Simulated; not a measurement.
# Fe2Si2O6, PBE: a self-consistent calculation at fixed positions

Program: an electronic-structure code (development build), plane waves with its own PAW datasets. The cell is strained, with displaced atoms. It was generated, and needn't be a real material.

## Input

Lengths are in Å, energies in eV and positions fractional. Keys for the starting density, mixing and convergence are left out.

```yaml
crystal:
  lattice:
    - [-0.00969, 5.624849, 0.011056]
    - [5.131767, -2.821342, -0.019115]
    - [0.006725, -0.005035, -2.526043]
  atoms:
    - { symbol: Fe, position: [0.491132, 0.496951, 0.984125] }
    - { symbol: Fe, position: [0.99633, 0.505179, 0.009721] }
    - { symbol: Si, position: [0.998714, 0.991634, 0.010776] }
    - { symbol: Si, position: [0.49981, 0.01618, 0.473038] }
    - { symbol: O, position: [0.701681, 0.998111, 0.993382] }
    - { symbol: O, position: [0.300936, 0.996023, 0.977052] }
    - { symbol: O, position: [0.341164, 0.681136, 0.431095] }
    - { symbol: O, position: [0.666436, 0.327282, 0.515875] }
    - { symbol: O, position: [0.112891, 0.220511, 0.533762] }
    - { symbol: O, position: [0.889502, 0.785091, 0.532437] }
kpoints:
  mp_grid: { grid: [4, 4, 7], shift: [0.5, 0.0, 0.0] }
magnetization:
  spin_polarized: false
scf:
  occupations: { method: fermi_dirac }
  lower_state_search: "off"
hamiltonian:
  pseudopotentials: { kind: paw }
  xc: pbe
basis:
  ecutwfc: 420
```

## Result

- Free energy: -13633.3538 eV per cell, -1363.3354 eV per atom (its zero depends on the PAW datasets)
- Energy extrapolated to zero smearing: -13633.1454 eV per cell
- Valence electrons: 76
- k-points at the start of the run: 56
- Spin: not polarised

Electrons near each atom are the smooth valence density's integral over a sphere (radii in Å: Fe 1.40, Si 1.40, O 0.95). The spheres may overlap, only waves up to 11 Å⁻¹ are summed, and the values aren't ionic charges.

| Atom | Electrons |
|---|---|
| Fe 1 | 15.82 |
| Fe 2 | 15.85 |
| Si 3 | 8.55 |
| Si 4 | 8.63 |
| O 5 | 6.13 |
| O 6 | 6.21 |
| O 7 | 5.84 |
| O 8 | 5.93 |
| O 9 | 5.98 |
| O 10 | 6.07 |

Long-wave Fourier components of the smooth valence density, as the integral over the cell of the density times exp(-iG·r), in electrons:

| h k l | d, Å | Re | Im |
|---|---|---|---|
| 0 1 0 | 5.127 | -14.8 | 0.35 |
| 1 -1 0 | 4.939 | -0.58 | -0.39 |
| 1 0 0 | 4.924 | -0.63 | -0.32 |
| 1 -2 0 | 2.925 | 1.92 | 0.80 |
| 1 1 0 | 2.917 | 1.80 | 0.77 |
| 2 -1 0 | 2.812 | -10.1 | -1.75 |
| 0 2 0 | 2.563 | 17.6 | 0.48 |
| 0 0 1 | 2.526 | 13.1 | 1.42 |
| 2 -2 0 | 2.469 | 13.4 | 2.28 |
| 2 0 0 | 2.462 | 12.6 | 1.85 |
| 0 1 1 | 2.271 | -8.35 | 1.53 |
| 0 1 -1 | 2.261 | -11.7 | -0.48 |
| 1 -1 -1 | 2.254 | -5.40 | -2.98 |
| 1 0 -1 | 2.248 | -2.36 | -0.71 |

This state isn't known to be the ground state. Spin polarisation was switched off, and a magnetic state may lie much lower.
